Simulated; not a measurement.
# PbTiO3, a composed functional: a self-consistent calculation at fixed positions

Program: an electronic-structure code (development build), plane waves with its own PAW datasets. The cell matches entry 2107531 of the Crystallography Open Database, at 0.979 times its volume per atom.

## Input

Lengths are in Å, energies in eV and positions fractional. Keys for the starting density, mixing and convergence are left out.

```yaml
crystal:
  lattice:
    - [3.93634999, 0.0, 0.0]
    - [0.0, 3.93634999, 0.0]
    - [0.0, 0.0, 3.93634999]
  atoms:
    - { symbol: Pb, position: [0.0, 0.0, 0.0] }
    - { symbol: Ti, position: [0.5, 0.5, 0.5] }
    - { symbol: O, position: [0.0, 0.5, 0.5] }
    - { symbol: O, position: [0.5, 0.0, 0.5] }
    - { symbol: O, position: [0.5, 0.5, 0.0] }
kpoints:
  mp_grid: { grid: [5, 5, 5], shift: [0.5, 0.5, 0.5] }
magnetization:
  spin_polarized: false
scf:
  occupations: { method: fermi_dirac }
  lower_state_search: "off"
hamiltonian:
  pseudopotentials: { kind: paw }
  xc: { exchange: r2scan, correlation: pbe }
basis:
  ecutwfc: 500
```

## Result

- Free energy: -16134.0483 eV per cell, -3226.8097 eV per atom (its zero depends on the PAW datasets)
- Energy extrapolated to zero smearing: -16134.0483 eV per cell
- Valence electrons: 44
- k-points at the start of the run: 10
- Spin: not polarised

Electrons near each atom are the smooth valence density's integral over a sphere (radii in Å: Pb 1.40, Ti 1.40, O 0.95). The spheres may overlap, only waves up to 11 Å⁻¹ are summed, and the values aren't ionic charges.

| Atom | Electrons |
|---|---|
| Pb 1 | 11.76 |
| Ti 2 | 11.84 |
| O 3 | 5.75 |
| O 4 | 5.75 |
| O 5 | 5.75 |

Long-wave Fourier components of the smooth valence density, as its integral over the cell times exp(-iG·r), in electrons:

| h k l | d, Å | Re | Im |
|---|---|---|---|
| 0 0 1 | 3.936 | -4.35 | 0.00 |
| 0 1 0 | 3.936 | -4.35 | 0.00 |
| 1 0 0 | 3.936 | -4.35 | 0.00 |
| 0 1 1 | 2.783 | 9.26 | 0.00 |
| 0 1 -1 | 2.783 | 9.26 | 0.00 |
| 1 0 1 | 2.783 | 9.26 | 0.00 |
| 1 0 -1 | 2.783 | 9.26 | 0.00 |
| 1 1 0 | 2.783 | 9.26 | 0.00 |
| 1 -1 0 | 2.783 | 9.26 | 0.00 |
| 1 1 1 | 2.273 | 10.6 | 0.00 |
| 1 1 -1 | 2.273 | 10.6 | 0.00 |
| 1 -1 1 | 2.273 | 10.6 | 0.00 |
| 1 -1 -1 | 2.273 | 10.6 | 0.00 |
| 0 0 2 | 1.968 | 17.8 | 0.00 |

This state isn't known to be the ground state.
